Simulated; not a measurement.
# P4Cu2Y2F, PBE: a self-consistent calculation at fixed positions

Program: an electronic-structure code (development build), plane waves with its own PAW datasets. The cell is a crystal's, with a point defect. It was generated, and needn't be a real material.

## Input

Lengths are in Å, energies in eV and positions fractional. Keys for the starting density, mixing and convergence are left out.

```yaml
crystal:
  lattice:
    - [2.762675, 2.754505, 0.03394]
    - [2.739916, -2.731989, -0.020179]
    - [-0.025215, -0.098112, -10.220102]
  atoms:
    - { symbol: P, position: [0.222736, 0.277102, 0.999063] }
    - { symbol: P, position: [0.74652, 0.786425, 0.011321] }
    - { symbol: Cu, position: [0.259132, 0.227303, 0.495966] }
    - { symbol: Cu, position: [0.728589, 0.74244, 0.512284] }
    - { symbol: "Y", position: [0.267062, 0.755655, 0.753654] }
    - { symbol: "Y", position: [0.696311, 0.250782, 0.234039] }
    - { symbol: P, position: [0.24071, 0.769739, 0.336424] }
    - { symbol: P, position: [0.73614, 0.287095, 0.646828] }
    - { symbol: F, position: [0.838856, 0.267847, 0.869229] }
kpoints:
  mp_grid: { grid: [5, 5, 2], shift: [0.5, 0.5, 0.0] }
magnetization:
  spin_polarized: false
scf:
  occupations: { method: fermi_dirac }
  lower_state_search: "off"
hamiltonian:
  pseudopotentials: { kind: paw }
  xc: pbe
basis:
  ecutwfc: 420
```

## Result

- Free energy: -24782.0538 eV per cell, -2753.5615 eV per atom (its zero depends on the PAW datasets)
- Energy extrapolated to zero smearing: -24781.9862 eV per cell
- Valence electrons: 87
- k-points at the start of the run: 26
- Spin: not polarised

Electrons near each atom are the smooth valence density's integral over a sphere (radii in Å: P 1.39, Cu 1.40, Y 1.40, F 0.96). The spheres may overlap, only waves up to 11 Å⁻¹ are summed, and the values aren't ionic charges.

| Atom | Electrons |
|---|---|
| P 1 | 4.37 |
| P 2 | 4.27 |
| Cu 3 | 18.62 |
| Cu 4 | 18.69 |
| Y 5 | 8.80 |
| Y 6 | 8.83 |
| P 7 | 4.55 |
| P 8 | 4.75 |
| F 9 | 6.71 |

Long-wave Fourier components of the smooth valence density, as its integral over the cell times exp(-iG·r), in electrons:

| h k l | d, Å | Re | Im |
|---|---|---|---|
| 0 0 1 | 10.219 | -27.0 | 5.40 |
| 0 0 2 | 5.109 | 21.9 | 2.56 |
| 1 0 0 | 3.901 | -2.66 | 4.70 |
| 0 1 0 | 3.869 | 0.92 | -5.74 |
| 1 0 -1 | 3.665 | 2.26 | 0.63 |
| 0 1 1 | 3.631 | -7.23 | -5.51 |
| 1 0 1 | 3.623 | 8.26 | 7.04 |
| 0 1 -1 | 3.606 | 4.02 | -3.18 |
| 0 0 3 | 3.406 | -28.1 | 6.04 |
| 1 0 -2 | 3.127 | -3.93 | -3.58 |
| 0 1 2 | 3.100 | 5.34 | 0.10 |
| 1 0 2 | 3.075 | 2.93 | 3.79 |
| 0 1 -2 | 3.069 | -2.60 | -0.24 |
| 1 1 0 | 2.751 | -14.4 | -6.05 |

This state isn't known to be the ground state.
